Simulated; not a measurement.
# Zn8, r2SCAN: a self-consistent calculation at fixed positions

Program: an electronic-structure code (development build), plane waves with its own PAW datasets. The cell is a known structure type with other elements put in, at an estimated volume, with no exact symmetry. It was generated, and needn't be a real material.

## Input

Lengths are in Å, energies in eV and positions fractional. Keys for the starting density, mixing and convergence are left out.

```yaml
crystal:
  lattice:
    - [5.26073338, 0.00149096, -0.01929565]
    - [-2.62907518, 4.61221018, 0.00893591]
    - [2.61245636, -1.777e-05, 4.86534734]
  atoms:
    - { symbol: Zn, position: [0.046416, 0.335886, 0.266309] }
    - { symbol: Zn, position: [0.03098, 0.831857, 0.219279] }
    - { symbol: Zn, position: [0.526803, 0.317417, 0.183183] }
    - { symbol: Zn, position: [0.572361, 0.827241, 0.223052] }
    - { symbol: Zn, position: [0.535414, 0.17478, 0.690721] }
    - { symbol: Zn, position: [0.436069, 0.650115, 0.787147] }
    - { symbol: Zn, position: [0.965264, 0.170097, 0.766232] }
    - { symbol: Zn, position: [0.94737, 0.657807, 0.710621] }
kpoints:
  mp_grid: { grid: [4, 4, 4], shift: [0.0, 0.5, 0.0] }
magnetization:
  spin_polarized: false
scf:
  occupations: { method: fermi_dirac }
  lower_state_search: "off"
hamiltonian:
  pseudopotentials: { kind: paw }
  xc: r2scan
basis:
  ecutwfc: 500
```

## Result

- Free energy: -26604.8340 eV per cell, -3325.6042 eV per atom (its zero depends on the PAW datasets)
- Energy extrapolated to zero smearing: -26604.8201 eV per cell
- Valence electrons: 96
- k-points at the start of the run: 32
- Spin: not polarised

Electrons near each atom are the smooth valence density's integral over a sphere (radii in Å: Zn 1.40). The spheres may overlap, only waves up to 11 Å⁻¹ are summed, and the values aren't ionic charges.

| Atom | Electrons |
|---|---|
| Zn 1 | 11.47 |
| Zn 2 | 11.37 |
| Zn 3 | 11.38 |
| Zn 4 | 11.40 |
| Zn 5 | 11.42 |
| Zn 6 | 11.35 |
| Zn 7 | 11.36 |
| Zn 8 | 11.39 |

Long-wave Fourier components of the smooth valence density, as its integral over the cell times exp(-iG·r), in electrons:

| h k l | d, Å | Re | Im |
|---|---|---|---|
| 0 0 1 | 4.875 | 4.01 | -0.07 |
| 0 1 0 | 4.613 | -1.68 | -1.38 |
| 1 0 0 | 4.149 | 0.79 | 4.86 |
| 1 -1 0 | 4.147 | -0.86 | 2.45 |
| 1 0 1 | 4.128 | -6.82 | -1.37 |
| 1 -1 1 | 4.127 | 4.34 | -2.66 |
| 0 1 -1 | 3.351 | -1.82 | 4.54 |
| 0 1 1 | 3.350 | 0.75 | -0.07 |
| 1 0 -1 | 2.657 | -1.62 | -0.38 |
| 1 -1 -1 | 2.656 | 5.28 | 7.40 |
| 1 0 2 | 2.641 | 0.81 | 3.73 |
| 1 -1 2 | 2.640 | -19.9 | -3.14 |
| 2 -1 1 | 2.630 | 0.39 | 9.63 |
| 1 1 0 | 2.565 | 1.07 | 4.92 |

This state isn't known to be the ground state.
